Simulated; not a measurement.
# Hf4NiB4, PBE: a self-consistent calculation at fixed positions

Program: an electronic-structure code (development build), plane waves with its own PAW datasets. The cell is a known structure type with other elements put in, then strained and with its atoms displaced. It was generated, and needn't be a real material.

## Input

Lengths are in Å, energies in eV and positions fractional. Keys for the starting density, mixing and convergence are left out.

```yaml
crystal:
  lattice:
    - [-0.018225, 3.456152, 0.015654]
    - [4.441459, -1.751635, 0.029911]
    - [-1.810014, 1.703348, -7.468282]
  atoms:
    - { symbol: Hf, position: [0.114052, 0.834693, 0.626137] }
    - { symbol: Hf, position: [0.88607, 0.175788, 0.386028] }
    - { symbol: Hf, position: [0.770601, 0.358637, 0.842463] }
    - { symbol: Hf, position: [0.260536, 0.658971, 0.162822] }
    - { symbol: Ni, position: [0.013838, 0.010754, 0.994577] }
    - { symbol: B, position: [0.37177, 0.38812, 0.596201] }
    - { symbol: B, position: [0.641471, 0.643196, 0.389402] }
    - { symbol: B, position: [0.472473, 0.780654, 0.845752] }
    - { symbol: B, position: [0.512737, 0.209248, 0.152218] }
kpoints:
  mp_grid: { grid: [6, 4, 3], shift: [0.0, 0.5, 0.0] }
magnetization:
  spin_polarized: true
  magnetic_field: -2.42
scf:
  occupations: { method: methfessel_paxton, width: 0.0591 }
hamiltonian:
  pseudopotentials: { kind: paw }
  xc: pbe
basis:
  ecutwfc: 420
```

## Result

- Free energy: -69353.5812 eV per cell, -7705.9535 eV per atom (its zero depends on the PAW datasets)
- Energy extrapolated to zero smearing: -69353.5812 eV per cell
- Valence electrons: 134
- k-points at the start of the run: 36
- Spin: collinear, with every site's spin moment under 0.01 μB

Electrons near each atom are the smooth valence density's integral over a sphere (radii in Å: Hf 1.40, Ni 1.38, B 1.15). The spheres may overlap, only waves up to 11 Å⁻¹ are summed, and the values aren't ionic charges.

| Atom | Electrons |
|---|---|
| Hf 1 | 24.25 |
| Hf 2 | 24.26 |
| Hf 3 | 24.18 |
| Hf 4 | 24.18 |
| Ni 5 | 18.17 |
| B 6 | 2.88 |
| B 7 | 2.88 |
| B 8 | 2.90 |
| B 9 | 2.86 |

Long-wave Fourier components of the smooth valence density, as its integral over the cell times exp(-iG·r), in electrons:

| h k l | d, Å | Re | Im |
|---|---|---|---|
| 0 0 1 | 7.460 | 6.54 | 1.32 |
| 0 1 0 | 4.300 | 9.10 | -0.03 |
| 0 1 -1 | 4.191 | -11.4 | 0.14 |
| 0 0 2 | 3.730 | 0.15 | 1.48 |
| 0 1 1 | 3.387 | -6.29 | 0.79 |
| 0 1 -2 | 3.232 | -30.3 | -3.15 |
| 1 -1 1 | 3.203 | 39.6 | -0.37 |
| 1 0 0 | 3.187 | 37.4 | -1.43 |
| 1 -1 0 | 3.096 | -21.3 | 0.93 |
| 1 0 1 | 3.061 | -17.3 | 2.67 |
| 1 0 -1 | 2.816 | 6.83 | -5.31 |
| 1 -1 2 | 2.811 | 7.72 | -0.01 |
| 1 -1 -1 | 2.607 | -32.6 | -1.07 |
| 1 0 2 | 2.574 | -35.4 | 4.88 |

This state isn't known to be the ground state.
